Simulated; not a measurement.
# CH3, HSE06: a self-consistent calculation at fixed positions

Program: an electronic-structure code (development build), plane waves with its own PAW datasets. The system is an isolated atom, molecule or cluster in a periodic box.

## Input

Lengths are in Å, energies in eV and positions fractional. Keys for the starting density, mixing and convergence are left out.

```yaml
crystal:
  lattice:
    - [10.535822, 0.0, 0.0]
    - [0.0, 9.924123, 0.0]
    - [0.0, 0.0, 10.555519]
  atoms:
    - { symbol: C, position: [0.519543605, 0.463960433, 0.473901623], spin: 1.0 }
    - { symbol: H, position: [0.549161978, 0.443972589, 0.565033866] }
    - { symbol: H, position: [0.421629217, 0.500725692, 0.478370379] }
    - { symbol: H, position: [0.578370783, 0.556027411, 0.434966134] }
kpoints:
  mp_grid: { grid: [1, 1, 1], shift: [0, 0, 0] }
magnetization:
  spin_polarized: true
scf:
  occupations: { method: fermi_dirac }
hamiltonian:
  pseudopotentials: { kind: paw }
  xc: hse06
basis:
  ecutwfc: 420
```

## Result

- Free energy: -296.9309 eV per cell, -74.2327 eV per atom (its zero depends on the PAW datasets)
- Valence electrons: 7
- k-points at the start of the run: 1
- Spin: collinear
- Total spin moment of the cell: about 1.0 μB

Electrons near each atom are the smooth valence density's integral over a sphere (radii in Å: C 1.06, H 0.66). The spheres may overlap, only waves up to 11 Å⁻¹ are summed, and the values aren't ionic charges. The spin moments are the program's own, from other spheres that don't overlap.

| Atom | Electrons | Spin moment, μB |
|---|---|---|
| C 1 | 4.15 | 0.16 |
| H 2 | 0.95 | 0.00 |
| H 3 | 0.87 | 0.00 |
| H 4 | 0.77 | 0.00 |

Long-wave Fourier components of the smooth valence density, as its integral over the cell times exp(-iG·r), in electrons:

| h k l | d, Å | Re | Im |
|---|---|---|---|
| 0 0 1 | 10.556 | -6.49 | -0.80 |
| 1 0 0 | 10.536 | -6.42 | 0.77 |
| 0 1 0 | 9.924 | -6.45 | -0.90 |
| 1 0 1 | 7.457 | 6.04 | 0.04 |
| 1 0 -1 | 7.457 | 5.88 | -1.39 |
| 0 1 1 | 7.230 | 6.07 | 1.58 |
| 0 1 -1 | 7.230 | 5.91 | 0.11 |
| 1 1 0 | 7.224 | 5.98 | 0.19 |
| 1 -1 0 | 7.224 | 5.86 | -1.55 |
| 1 1 1 | 5.962 | -5.70 | -0.81 |
| 1 1 -1 | 5.962 | -5.42 | 0.39 |
| 1 -1 1 | 5.962 | -5.46 | 0.69 |
| 1 -1 -1 | 5.962 | -5.45 | 2.14 |
| 0 0 2 | 5.278 | 5.19 | 1.34 |

This state isn't known to be the ground state.
